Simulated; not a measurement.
# S4In2Zn, PBE: a self-consistent calculation at fixed positions

Program: an electronic-structure code (development build), plane waves with its own PAW datasets. The cell is a known structure type with other elements put in, then strained and with its atoms displaced. It was generated, and needn't be a real material.

## Input

Lengths are in Å, energies in eV and positions fractional. Keys for the starting density, mixing and convergence are left out.

```yaml
crystal:
  lattice:
    - [0.010536, 5.751984, -0.034093]
    - [5.588518, 0.010536, 0.010354]
    - [2.789175, 2.915347, -5.583394]
  atoms:
    - { symbol: S, position: [0.358299, 0.361322, 0.753028] }
    - { symbol: S, position: [0.623736, 0.094409, 0.233729] }
    - { symbol: S, position: [0.884573, 0.867954, 0.761498] }
    - { symbol: S, position: [0.099297, 0.634054, 0.252516] }
    - { symbol: In, position: [0.774765, 0.22115, 0.478632] }
    - { symbol: Zn, position: [0.0088, 0.997735, 0.998021] }
    - { symbol: In, position: [0.520711, 0.473205, 0.013088] }
kpoints:
  mp_grid: { grid: [4, 4, 3], shift: [0.0, 0.0, 0.5] }
magnetization:
  spin_polarized: false
scf:
  occupations: { method: gaussian, width: 0.106 }
  lower_state_search: "off"
hamiltonian:
  pseudopotentials: { kind: paw }
  xc: pbe
basis:
  ecutwfc: 420
```

## Result

- Free energy: -18126.9228 eV per cell, -2589.5604 eV per atom (its zero depends on the PAW datasets)
- Energy extrapolated to zero smearing: -18126.9228 eV per cell
- Valence electrons: 62
- k-points at the start of the run: 26
- Spin: not polarised

Electrons near each atom are the smooth valence density's integral over a sphere (radii in Å: S 1.32, In 1.40, Zn 1.40). The spheres may overlap, only waves up to 11 Å⁻¹ are summed, and the values aren't ionic charges.

| Atom | Electrons |
|---|---|
| S 1 | 5.27 |
| S 2 | 5.42 |
| S 3 | 5.36 |
| S 4 | 5.33 |
| In 5 | 11.48 |
| Zn 6 | 11.44 |
| In 7 | 11.51 |

Long-wave Fourier components of the smooth valence density, as its integral over the cell times exp(-iG·r), in electrons:

| h k l | d, Å | Re | Im |
|---|---|---|---|
| 0 0 1 | 5.571 | 11.4 | -2.08 |
| 1 0 1 | 5.136 | 0.85 | -7.98 |
| 1 0 0 | 5.086 | 2.65 | 10.9 |
| 0 1 0 | 5.003 | 2.84 | -10.8 |
| 0 1 1 | 4.988 | -1.48 | 8.33 |
| 1 1 1 | 4.016 | 9.38 | -0.99 |
| 1 -1 0 | 4.001 | 9.58 | -0.79 |
| 1 -1 1 | 3.267 | 24.3 | 6.99 |
| 1 1 2 | 3.267 | 25.9 | -10.7 |
| 1 1 0 | 3.249 | 23.3 | 12.1 |
| 1 -1 -1 | 3.233 | 23.5 | -17.8 |
| 1 0 2 | 3.137 | -0.07 | 10.3 |
| 1 0 -1 | 3.103 | -2.18 | -7.21 |
| 0 1 -1 | 3.099 | 0.54 | 5.89 |

This state isn't known to be the ground state.
